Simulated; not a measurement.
# Pd2TbAl3, PBE: a self-consistent calculation at fixed positions

Program: an electronic-structure code (development build), plane waves with its own PAW datasets. The cell is a known structure type with other elements put in, then strained and with its atoms displaced. It was generated, and needn't be a real material.

## Input

Lengths are in Å, energies in eV and positions fractional. Keys for the starting density, mixing and convergence are left out.

```yaml
crystal:
  lattice:
    - [5.458026, -0.025883, -0.022131]
    - [-2.751428, 4.720605, -0.038915]
    - [-0.016982, -0.044285, 4.351373]
  atoms:
    - { symbol: Pd, position: [0.411038, 0.695345, 0.055639] }
    - { symbol: Pd, position: [0.670857, 0.33113, 0.968184] }
    - { symbol: Tb, position: [0.011711, 0.982915, 0.997872] }
    - { symbol: Al, position: [0.48079, 0.973885, 0.516444] }
    - { symbol: Al, position: [0.486791, 0.503998, 0.532153] }
    - { symbol: Al, position: [0.013884, 0.490727, 0.515665] }
kpoints:
  mp_grid: { grid: [4, 4, 4], shift: [0.0, 0.0, 0.5] }
magnetization:
  spin_polarized: true
scf:
  occupations: { method: fermi_dirac }
hamiltonian:
  pseudopotentials: { kind: paw }
  xc: pbe
basis:
  ecutwfc: 420
```

## Result

- Free energy: -25506.2144 eV per cell, -4251.0357 eV per atom (its zero depends on the PAW datasets)
- Energy extrapolated to zero smearing: -25506.0796 eV per cell
- Valence electrons: 64
- k-points at the start of the run: 32
- Spin: collinear
- Total spin moment of the cell: about 5.9 μB

Electrons near each atom are the smooth valence density's integral over a sphere (radii in Å: Pd 1.40, Tb 1.40, Al 1.40). The spheres may overlap, only waves up to 11 Å⁻¹ are summed, and the values aren't ionic charges. The spin moments are the program's own, from other spheres that don't overlap.

| Atom | Electrons | Spin moment, μB |
|---|---|---|
| Pd 1 | 17.49 | 0.00 |
| Pd 2 | 17.38 | 0.00 |
| Tb 3 | 16.69 | 5.81 |
| Al 4 | 2.33 | -0.01 |
| Al 5 | 2.33 | -0.01 |
| Al 6 | 2.16 | -0.01 |

Long-wave Fourier components of the smooth valence density, as its integral over the cell times exp(-iG·r), in electrons:

| h k l | d, Å | Re | Im |
|---|---|---|---|
| 1 -1 0 | 4.741 | 2.00 | -0.24 |
| 0 1 0 | 4.707 | 0.99 | 2.87 |
| 1 0 0 | 4.702 | -6.43 | 3.63 |
| 0 0 1 | 4.351 | 38.2 | -1.31 |
| 0 1 -1 | 3.228 | -3.19 | 1.31 |
| 1 0 -1 | 3.221 | 1.56 | 1.40 |
| 1 -1 1 | 3.211 | 9.91 | -1.57 |
| 1 -1 -1 | 3.200 | -2.57 | -1.04 |
| 1 0 1 | 3.166 | -7.13 | 6.22 |
| 0 1 1 | 3.162 | 8.93 | 1.77 |
| 1 -2 0 | 2.732 | 31.2 | -5.01 |
| 2 -1 0 | 2.729 | 28.2 | -11.0 |
| 1 1 0 | 2.709 | 29.2 | -6.46 |
| 2 -2 0 | 2.371 | -3.55 | 1.21 |

This state isn't known to be the ground state. An open f shell has many self-consistent states, and a run often ends in a higher one.
